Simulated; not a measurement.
# ErCuP3, a composed functional: a self-consistent calculation at fixed positions

Program: an electronic-structure code (development build), plane waves with its own PAW datasets. The cell is a known structure type with other elements put in, at an estimated volume. It was generated, and needn't be a real material.

## Input

Lengths are in Å, energies in eV and positions fractional. Keys for the starting density, mixing and convergence are left out.

```yaml
crystal:
  lattice:
    - [0.0, 4.135309, 0.0]
    - [4.135309, 0.0, 0.0]
    - [2.067654, 2.067654, -5.079323]
  atoms:
    - { symbol: Er, position: [0.1365, 0.1365, 0.727] }
    - { symbol: Cu, position: [0.5221, 0.5221, 0.9558] }
    - { symbol: P, position: [0.8858, 0.3858, 0.2284] }
    - { symbol: P, position: [0.3858, 0.8858, 0.2284] }
    - { symbol: P, position: [0.7504, 0.7504, 0.4992] }
kpoints:
  mp_grid: { grid: [5, 5, 4], shift: [0.0, 0.0, 0.5] }
magnetization:
  spin_polarized: false
scf:
  occupations: { method: gaussian, width: 0.0203 }
  lower_state_search: standard
hamiltonian:
  pseudopotentials: { kind: paw }
  xc: { exchange: r2scan, correlation: pbe }
basis:
  ecutwfc: 500
```

## Result

- Free energy: -21003.0462 eV per cell, -4200.6092 eV per atom (its zero depends on the PAW datasets)
- Energy extrapolated to zero smearing: -21003.0424 eV per cell
- Valence electrons: 56
- k-points at the start of the run: 30
- Spin: not polarised

Electrons near each atom are the smooth valence density's integral over a sphere (radii in Å: Er 1.40, Cu 1.40, P 1.39). The spheres may overlap, only waves up to 11 Å⁻¹ are summed, and the values aren't ionic charges.

| Atom | Electrons |
|---|---|
| Er 1 | 19.95 |
| Cu 2 | 18.74 |
| P 3 | 4.52 |
| P 4 | 4.52 |
| P 5 | 4.69 |

Long-wave Fourier components of the smooth valence density, as its integral over the cell times exp(-iG·r), in electrons:

| h k l | d, Å | Re | Im |
|---|---|---|---|
| 0 0 1 | 5.079 | 11.3 | 16.1 |
| 0 1 0 | 3.830 | -4.98 | -7.67 |
| 0 1 1 | 3.830 | -4.98 | 7.67 |
| 1 0 0 | 3.830 | -4.98 | -7.67 |
| 1 0 1 | 3.830 | -4.98 | 7.67 |
| 1 1 1 | 2.924 | 27.1 | 0.00 |
| 1 -1 0 | 2.924 | 27.1 | 0.00 |
| 0 1 2 | 2.620 | -23.6 | 2.85 |
| 1 0 2 | 2.620 | -23.6 | 2.85 |
| 0 1 -1 | 2.620 | -23.6 | -2.86 |
| 1 0 -1 | 2.620 | -23.6 | -2.86 |
| 0 0 2 | 2.540 | -1.96 | 2.82 |
| 1 1 0 | 2.534 | 9.61 | -18.6 |
| 1 1 2 | 2.534 | 9.62 | 18.6 |

This state isn't known to be the ground state.
